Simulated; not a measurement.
# PrReF4, LDA: a self-consistent calculation at fixed positions

Program: an electronic-structure code (development build), plane waves with its own PAW datasets. The cell is a known structure type with other elements put in, at an estimated volume. It was generated, and needn't be a real material.

## Input

Lengths are in Å, energies in eV and positions fractional. Keys for the starting density, mixing and convergence are left out.

```yaml
crystal:
  lattice:
    - [3.705419, 0.0, 0.0]
    - [0.0, 3.705419, 0.0]
    - [0.0, 0.0, 6.512509]
  atoms:
    - { symbol: Pr, position: [0.5, 0.5, 0.5], spin: 2, spin_axis: [0.0, 0.0, 1.0] }
    - { symbol: Re, position: [0.0, 0.0, 0.0], spin: -2, spin_axis: [0.0, 0.0, 1.0] }
    - { symbol: F, position: [0.5, 0.0, 0.0] }
    - { symbol: F, position: [0.0, 0.5, 0.0] }
    - { symbol: F, position: [0.0, 0.0, 0.2737] }
    - { symbol: F, position: [0.0, 0.0, 0.7263] }
kpoints:
  mp_grid: { grid: [5, 5, 3], shift: [0.0, 0.0, 0.0] }
magnetization:
  noncollinear: true
  spin_orbit: false
scf:
  occupations: { method: fermi_dirac, width: 0.0452 }
hamiltonian:
  pseudopotentials: { kind: paw }
  xc: lda
basis:
  ecutwfc: 420
```

## Result

- Free energy: -20529.9071 eV per cell, -3421.6512 eV per atom (its zero depends on the PAW datasets)
- Energy extrapolated to zero smearing: -20529.8499 eV per cell
- Valence electrons: 56
- k-points at the start of the run: 12
- Spin: spinor wavefunctions
- Total spin moment of the cell: about (0.0, 0.0, 3.4) μB

Electrons near each atom are the smooth valence density's integral over a sphere (radii in Å: Pr 1.40, Re 1.40, F 0.96). The spheres may overlap, only waves up to 11 Å⁻¹ are summed, and the values aren't ionic charges. The spin moments are the program's own, under a smooth weight round each atom that overlaps its neighbours', so an atom can show some of a neighbour's spin and they needn't add up to the total.

| Atom | Electrons | Spin moment (x, y, z), μB |
|---|---|---|
| Pr 1 | 10.51 | 0.00, 0.00, 2.53 |
| Re 2 | 15.91 | 0.00, 0.00, -0.04 |
| F 3 | 6.92 | 0.00, 0.00, 0.00 |
| F 4 | 6.92 | 0.00, 0.00, 0.00 |
| F 5 | 6.83 | 0.00, 0.00, 0.03 |
| F 6 | 6.83 | 0.00, 0.00, 0.03 |

Long-wave Fourier components of the smooth valence density, as its integral over the cell times exp(-iG·r), in electrons:

| h k l | d, Å | Re | Im |
|---|---|---|---|
| 0 0 1 | 6.513 | 13.6 | 0.00 |
| 0 1 0 | 3.705 | 14.5 | 0.00 |
| 1 0 0 | 3.705 | 14.5 | 0.00 |
| 0 0 2 | 3.256 | 16.0 | 0.00 |
| 0 1 1 | 3.221 | 13.4 | 0.00 |
| 0 1 -1 | 3.221 | 13.4 | 0.00 |
| 1 0 1 | 3.221 | 13.4 | 0.00 |
| 1 0 -1 | 3.221 | 13.4 | 0.00 |
| 1 1 0 | 2.620 | 11.7 | 0.00 |
| 1 -1 0 | 2.620 | 11.7 | 0.00 |
| 0 1 2 | 2.446 | -6.86 | 0.00 |
| 0 1 -2 | 2.446 | -6.86 | 0.00 |
| 1 0 2 | 2.446 | -6.86 | 0.00 |
| 1 0 -2 | 2.446 | -6.86 | 0.00 |

This state isn't known to be the ground state. An open f shell has many self-consistent states, and a run often ends in a higher one.
